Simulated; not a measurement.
# Rh4Cu2, r2SCAN: a self-consistent calculation at fixed positions

Program: an electronic-structure code (development build), plane waves with its own PAW datasets. The cell is a known structure type with other elements put in, at an estimated volume. It was generated, and needn't be a real material.

## Input

Lengths are in Å, energies in eV and positions fractional. Keys for the starting density, mixing and convergence are left out.

```yaml
crystal:
  lattice:
    - [3.168498, 0.0, 0.0]
    - [0.0, 5.114013, 0.0]
    - [0.0, 0.0, 4.823868]
  atoms:
    - { symbol: Rh, position: [0.0, 0.325, 0.261] }
    - { symbol: Rh, position: [0.5, 0.175, 0.761] }
    - { symbol: Rh, position: [0.0, 0.675, 0.739] }
    - { symbol: Rh, position: [0.5, 0.825, 0.239] }
    - { symbol: Cu, position: [0.0, 0.0, 0.0] }
    - { symbol: Cu, position: [0.5, 0.5, 0.5] }
kpoints:
  mp_grid: { grid: [6, 4, 4], shift: [0.0, 0.0, 0.5] }
magnetization:
  spin_polarized: false
scf:
  occupations: { method: fermi_dirac }
  lower_state_search: "off"
hamiltonian:
  pseudopotentials: { kind: paw }
  xc: r2scan
basis:
  ecutwfc: 500
```

## Result

- Free energy: -38912.7543 eV per cell, -6485.4590 eV per atom (its zero depends on the PAW datasets)
- Energy extrapolated to zero smearing: -38912.6260 eV per cell
- Valence electrons: 106
- k-points at the start of the run: 24
- Spin: not polarised

Electrons near each atom are the smooth valence density's integral over a sphere (radii in Å: Rh 1.40, Cu 1.40). The spheres may overlap, only waves up to 11 Å⁻¹ are summed, and the values aren't ionic charges.

| Atom | Electrons |
|---|---|
| Rh 1 | 16.78 |
| Rh 2 | 16.78 |
| Rh 3 | 16.78 |
| Rh 4 | 16.78 |
| Cu 5 | 21.08 |
| Cu 6 | 21.08 |

Long-wave Fourier components of the smooth valence density, as its integral over the cell times exp(-iG·r), in electrons:

| h k l | d, Å | Re | Im |
|---|---|---|---|
| 0 1 1 | 3.509 | 32.4 | 0.00 |
| 0 1 -1 | 3.509 | 32.4 | 0.00 |
| 1 1 0 | 2.693 | 9.95 | 0.00 |
| 1 -1 0 | 2.693 | 9.95 | 0.00 |
| 1 0 1 | 2.648 | 24.6 | 0.00 |
| 1 0 -1 | 2.648 | 24.6 | 0.00 |
| 0 2 0 | 2.557 | 5.16 | 0.00 |
| 0 0 2 | 2.412 | -8.26 | 0.00 |
| 1 1 1 | 2.352 | -29.7 | 0.00 |
| 1 1 -1 | 2.352 | 29.7 | 0.00 |
| 1 -1 1 | 2.352 | 29.7 | 0.00 |
| 1 -1 -1 | 2.352 | -29.7 | 0.00 |
| 0 2 1 | 2.259 | 25.7 | 0.00 |
| 0 2 -1 | 2.259 | -25.7 | 0.00 |

This state isn't known to be the ground state.
